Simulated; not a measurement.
# Li2HI2, r2SCAN: a self-consistent calculation at fixed positions

Program: an electronic-structure code (development build), plane waves with its own PAW datasets. The cell is a crystal's, with a point defect. It was generated, and needn't be a real material.

## Input

Lengths are in Å, energies in eV and positions fractional. Keys for the starting density, mixing and convergence are left out.

```yaml
crystal:
  lattice:
    - [4.278896, -0.111908, 0.07723]
    - [-0.111908, 4.387117, 0.010912]
    - [0.125842, 0.01778, 7.093861]
  atoms:
    - { symbol: Li, position: [0.002797, 0.516766, 0.185132] }
    - { symbol: Li, position: [0.539135, 0.042073, 0.796158] }
    - { symbol: H, position: [0.502393, 0.526856, 0.009171] }
    - { symbol: I, position: [0.034352, 0.5309, 0.680031] }
    - { symbol: I, position: [0.454553, 0.976085, 0.330733] }
kpoints:
  mp_grid: { grid: [4, 4, 3], shift: [0.5, 0.0, 0.0] }
magnetization:
  spin_polarized: false
scf:
  occupations: { method: methfessel_paxton, width: 0.162 }
  lower_state_search: "off"
hamiltonian:
  pseudopotentials: { kind: paw }
  xc: r2scan
basis:
  ecutwfc: 500
```

## Result

- Free energy: -15484.3753 eV per cell, -3096.8751 eV per atom (its zero depends on the PAW datasets)
- Energy extrapolated to zero smearing: -15484.3741 eV per cell
- Valence electrons: 41
- k-points at the start of the run: 24
- Spin: not polarised

Electrons near each atom are the smooth valence density's integral over a sphere (radii in Å: Li 1.40, H 0.66, I 1.40). The spheres may overlap, only waves up to 11 Å⁻¹ are summed, and the values aren't ionic charges.

| Atom | Electrons |
|---|---|
| Li 1 | 2.26 |
| Li 2 | 2.25 |
| H 3 | 0.52 |
| I 4 | 15.06 |
| I 5 | 15.06 |

Long-wave Fourier components of the smooth valence density, as its integral over the cell times exp(-iG·r), in electrons:

| h k l | d, Å | Re | Im |
|---|---|---|---|
| 0 0 1 | 7.090 | -11.3 | 0.51 |
| 0 1 0 | 4.383 | -0.89 | 4.30 |
| 1 0 0 | 4.273 | -0.64 | -5.90 |
| 0 1 1 | 3.739 | -1.66 | -19.1 |
| 1 0 1 | 3.719 | -1.15 | 19.8 |
| 0 1 -1 | 3.717 | -2.02 | 15.5 |
| 1 0 -1 | 3.603 | 1.12 | -13.8 |
| 0 0 2 | 3.545 | -15.7 | 0.46 |
| 1 -1 0 | 3.142 | -23.7 | -1.29 |
| 1 1 0 | 2.983 | -20.8 | 0.73 |
| 1 -1 1 | 2.896 | 6.85 | 0.07 |
| 1 -1 -1 | 2.849 | 9.60 | 1.04 |
| 1 1 1 | 2.779 | -0.12 | 0.29 |
| 1 0 2 | 2.778 | -1.10 | -14.4 |

This state isn't known to be the ground state.
